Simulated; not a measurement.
# Cr2F4, PBE +U: a self-consistent calculation at fixed positions

Program: an electronic-structure code (development build), plane waves with its own PAW datasets. The cell is a known structure type with other elements put in, at an estimated volume. It was generated, and needn't be a real material.

## Input

Lengths are in Å, energies in eV and positions fractional. Keys for the starting density, mixing and convergence are left out.

```yaml
crystal:
  lattice:
    - [4.92080344, 0.0, 0.0]
    - [0.0, 4.92080344, 0.0]
    - [0.0, 0.0, 3.23469839]
  atoms:
    - { symbol: Cr, position: [0.0, 0.0, 0.0], spin: 4.0 }
    - { symbol: Cr, position: [0.5, 0.5, 0.5], spin: 4.0 }
    - { symbol: F, position: [0.304, 0.304, 0.0] }
    - { symbol: F, position: [0.696, 0.696, 0.0] }
    - { symbol: F, position: [0.804, 0.196, 0.5] }
    - { symbol: F, position: [0.196, 0.804, 0.5] }
kpoints:
  mp_grid: { grid: [4, 4, 6], shift: [0.5, 0.5, 0.5] }
magnetization:
  spin_polarized: true
scf:
  occupations: { method: fermi_dirac }
hamiltonian:
  pseudopotentials: { kind: paw }
  xc: pbe
  hubbard:
    projectors: all-electron-ortho-atomic
    sites: [{ species: Cr, l: d, u_eff: 4.59 }]
basis:
  ecutwfc: 420
```

## Result

- Free energy: -9988.1669 eV per cell, -1664.6945 eV per atom (its zero depends on the PAW datasets)
- Energy extrapolated to zero smearing: -9988.1669 eV per cell
- Valence electrons: 56
- k-points at the start of the run: 9
- Spin: collinear
- Total spin moment of the cell: about 8.0 μB

Electrons near each atom are the smooth valence density's integral over a sphere (radii in Å: Cr 1.40, F 0.96). The spheres may overlap, only waves up to 11 Å⁻¹ are summed, and the values aren't ionic charges. The spin moments are the program's own, from other spheres that don't overlap.

| Atom | Electrons | Spin moment, μB |
|---|---|---|
| Cr 1 | 13.09 | 3.27 |
| Cr 2 | 13.09 | 3.27 |
| F 3 | 6.75 | 0.03 |
| F 4 | 6.75 | 0.03 |
| F 5 | 6.75 | 0.03 |
| F 6 | 6.75 | 0.03 |

Long-wave Fourier components of the smooth valence density, as the integral over the cell of the density times exp(-iG·r), in electrons:

| h k l | d, Å | Re | Im |
|---|---|---|---|
| 1 1 0 | 3.479 | 22.8 | 0.00 |
| 1 -1 0 | 3.479 | 22.8 | 0.00 |
| 0 1 1 | 2.703 | 10.5 | 0.00 |
| 0 1 -1 | 2.703 | 10.5 | 0.00 |
| 1 0 1 | 2.703 | 10.5 | 0.00 |
| 1 0 -1 | 2.703 | 10.5 | 0.00 |
| 0 2 0 | 2.460 | 1.32 | 0.00 |
| 2 0 0 | 2.460 | 1.32 | 0.00 |
| 1 1 1 | 2.369 | -16.6 | 0.00 |
| 1 1 -1 | 2.369 | -16.6 | 0.00 |
| 1 -1 1 | 2.369 | 16.6 | 0.00 |
| 1 -1 -1 | 2.369 | 16.6 | 0.00 |
| 1 2 0 | 2.201 | 10.6 | 0.00 |
| 1 -2 0 | 2.201 | -10.6 | 0.00 |

This state isn't known to be the ground state.
